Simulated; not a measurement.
# Ca4Mg8, a composed functional: a self-consistent calculation at fixed positions

Program: an electronic-structure code (development build), plane waves with its own PAW datasets. The cell is a known structure type with other elements put in, then strained and with its atoms displaced. It was generated, and needn't be a real material.

## Input

Lengths are in Å, energies in eV and positions fractional. Keys for the starting density, mixing and convergence are left out.

```yaml
crystal:
  lattice:
    - [3.327152, 5.626233, 0.171912]
    - [-2.831754, 5.340216, 0.025774]
    - [0.232291, 0.18142, 10.331937]
  atoms:
    - { symbol: Ca, position: [0.332925, 0.324652, 0.045678] }
    - { symbol: Ca, position: [0.70277, 0.666798, 0.566966] }
    - { symbol: Ca, position: [0.271126, 0.393463, 0.436828] }
    - { symbol: Ca, position: [0.663985, 0.705043, 0.95674] }
    - { symbol: Mg, position: [0.923539, 0.986505, 0.027802] }
    - { symbol: Mg, position: [0.945082, 0.062114, 0.468948] }
    - { symbol: Mg, position: [0.789541, 0.802087, 0.252778] }
    - { symbol: Mg, position: [0.121191, 0.69236, 0.770021] }
    - { symbol: Mg, position: [0.3194, 0.851068, 0.241574] }
    - { symbol: Mg, position: [0.135673, 0.177838, 0.729549] }
    - { symbol: Mg, position: [0.88096, 0.300516, 0.241131] }
    - { symbol: Mg, position: [0.608448, 0.237035, 0.752718] }
kpoints:
  mp_grid: { grid: [3, 4, 2], shift: [0.5, 0.5, 0.5] }
magnetization:
  spin_polarized: false
scf:
  occupations: { method: fermi_dirac }
  lower_state_search: "off"
hamiltonian:
  pseudopotentials: { kind: paw }
  xc: { exchange: r2scan, correlation: pbe }
basis:
  ecutwfc: 500
```

## Result

- Free energy: -22697.8485 eV per cell, -1891.4874 eV per atom (its zero depends on the PAW datasets)
- Energy extrapolated to zero smearing: -22697.7337 eV per cell
- Valence electrons: 120
- k-points at the start of the run: 12
- Spin: not polarised

Electrons near each atom are the smooth valence density's integral over a sphere (radii in Å: Ca 1.40, Mg 1.40). The spheres may overlap, only waves up to 11 Å⁻¹ are summed, and the values aren't ionic charges.

| Atom | Electrons |
|---|---|
| Ca 1 | 8.34 |
| Ca 2 | 8.33 |
| Ca 3 | 8.31 |
| Ca 4 | 8.36 |
| Mg 5 | 8.90 |
| Mg 6 | 8.87 |
| Mg 7 | 8.90 |
| Mg 8 | 8.83 |
| Mg 9 | 8.86 |
| Mg 10 | 8.79 |
| Mg 11 | 8.95 |
| Mg 12 | 8.80 |

Long-wave Fourier components of the smooth valence density, as its integral over the cell times exp(-iG·r), in electrons:

| h k l | d, Å | Re | Im |
|---|---|---|---|
| 0 0 1 | 10.319 | 1.88 | -3.61 |
| 1 0 0 | 5.569 | 14.8 | 6.15 |
| 1 1 0 | 5.464 | 2.28 | 2.51 |
| 0 0 2 | 5.160 | -11.2 | -1.47 |
| 0 1 0 | 5.155 | 7.58 | -1.46 |
| 1 0 1 | 5.020 | 0.03 | -1.82 |
| 1 1 1 | 4.895 | -9.30 | 6.55 |
| 1 0 -1 | 4.789 | -9.74 | 4.33 |
| 1 1 -1 | 4.765 | 8.34 | 5.21 |
| 0 1 -1 | 4.652 | -2.71 | 9.92 |
| 0 1 1 | 4.572 | 9.47 | -1.20 |
| 1 0 2 | 3.896 | -0.10 | 6.71 |
| 1 1 2 | 3.813 | -9.66 | 10.1 |
| 1 1 -2 | 3.692 | 2.56 | 5.99 |

This state isn't known to be the ground state.
